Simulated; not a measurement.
# Y5P5, a composed functional: a self-consistent calculation at fixed positions

Program: an electronic-structure code (development build), plane waves with its own PAW datasets. The cell is a slab in vacuum. It was generated, and needn't be a real material.

## Input

Lengths are in Å, energies in eV and positions fractional. Keys for the starting density, mixing and convergence are left out.

```yaml
crystal:
  lattice:
    - [4.136306, 0.0, 0.0]
    - [2.019853, 3.530538, 0.0]
    - [0.0, 0.0, 32.17422752]
  atoms:
    - { symbol: "Y", position: [0.696685, 0.793057, 0.3156252] }
    - { symbol: "Y", position: [0.953937, 0.188441, 0.42635703] }
    - { symbol: "Y", position: [0.201202, 0.530216, 0.52556708] }
    - { symbol: "Y", position: [0.539644, 0.853547, 0.6278671] }
    - { symbol: "Y", position: [0.782685, 0.21222, 0.73581339] }
    - { symbol: P, position: [0.041292, 0.102042, 0.26418661] }
    - { symbol: P, position: [0.335993, 0.440071, 0.36744929] }
    - { symbol: P, position: [0.616284, 0.835217, 0.47315772] }
    - { symbol: P, position: [0.80996, 0.190437, 0.57796539] }
    - { symbol: P, position: [0.171257, 0.531137, 0.68312761] }
kpoints:
  mp_grid: { grid: [5, 5, 1], shift: [0.0, 0.0, 0.0] }
magnetization:
  spin_polarized: false
scf:
  occupations: { method: gaussian, width: 0.2313 }
  lower_state_search: "off"
hamiltonian:
  pseudopotentials: { kind: paw }
  xc:
    exchange: { pbe: { weight: 1.0, kappa: 0.911, mu: 0.2498 } }
    correlation: { pbe: { weight: 1.0, beta: 0.0381 } }
efield:
  axis: 3
  dipole_correction: true
basis:
  ecutwfc: 420
```

## Result

- Free energy: -23237.5267 eV per cell, -2323.7527 eV per atom (its zero depends on the PAW datasets)
- Energy extrapolated to zero smearing: -23237.4252 eV per cell
- Valence electrons: 80
- k-points at the start of the run: 13
- Spin: not polarised

Electrons near each atom are the smooth valence density's integral over a sphere (radii in Å: Y 1.40, P 1.39). The spheres may overlap, only waves up to 11 Å⁻¹ are summed, and the values aren't ionic charges.

| Atom | Electrons |
|---|---|
| Y 1 | 8.82 |
| Y 2 | 8.81 |
| Y 3 | 8.83 |
| Y 4 | 8.82 |
| Y 5 | 8.72 |
| P 6 | 4.13 |
| P 7 | 4.48 |
| P 8 | 4.66 |
| P 9 | 4.63 |
| P 10 | 4.53 |

Long-wave Fourier components of the smooth valence density, as the integral over the cell of the density times exp(-iG·r), in electrons:

| h k l | d, Å | Re | Im |
|---|---|---|---|
| 0 0 1 | 32.174 | -48.5 | 3.00 |
| 0 0 2 | 16.087 | -2.74 | 0.03 |
| 0 0 3 | 10.725 | 13.9 | -2.28 |
| 0 0 4 | 8.044 | 4.67 | -1.29 |
| 0 0 5 | 6.435 | -8.93 | 2.57 |
| 0 0 6 | 5.362 | -3.36 | 3.68 |
| 0 0 7 | 4.596 | 6.24 | -7.19 |
| 0 0 8 | 4.022 | 1.72 | -1.92 |
| 1 0 0 | 3.590 | 2.24 | 8.38 |
| 0 0 9 | 3.575 | -2.93 | 15.0 |
| 1 0 1 | 3.568 | -2.04 | -4.25 |
| 1 0 -1 | 3.568 | -0.10 | 1.98 |
| 1 1 0 | 3.548 | -0.57 | -0.44 |
| 0 1 0 | 3.530 | 2.41 | -1.60 |

This state isn't known to be the ground state.
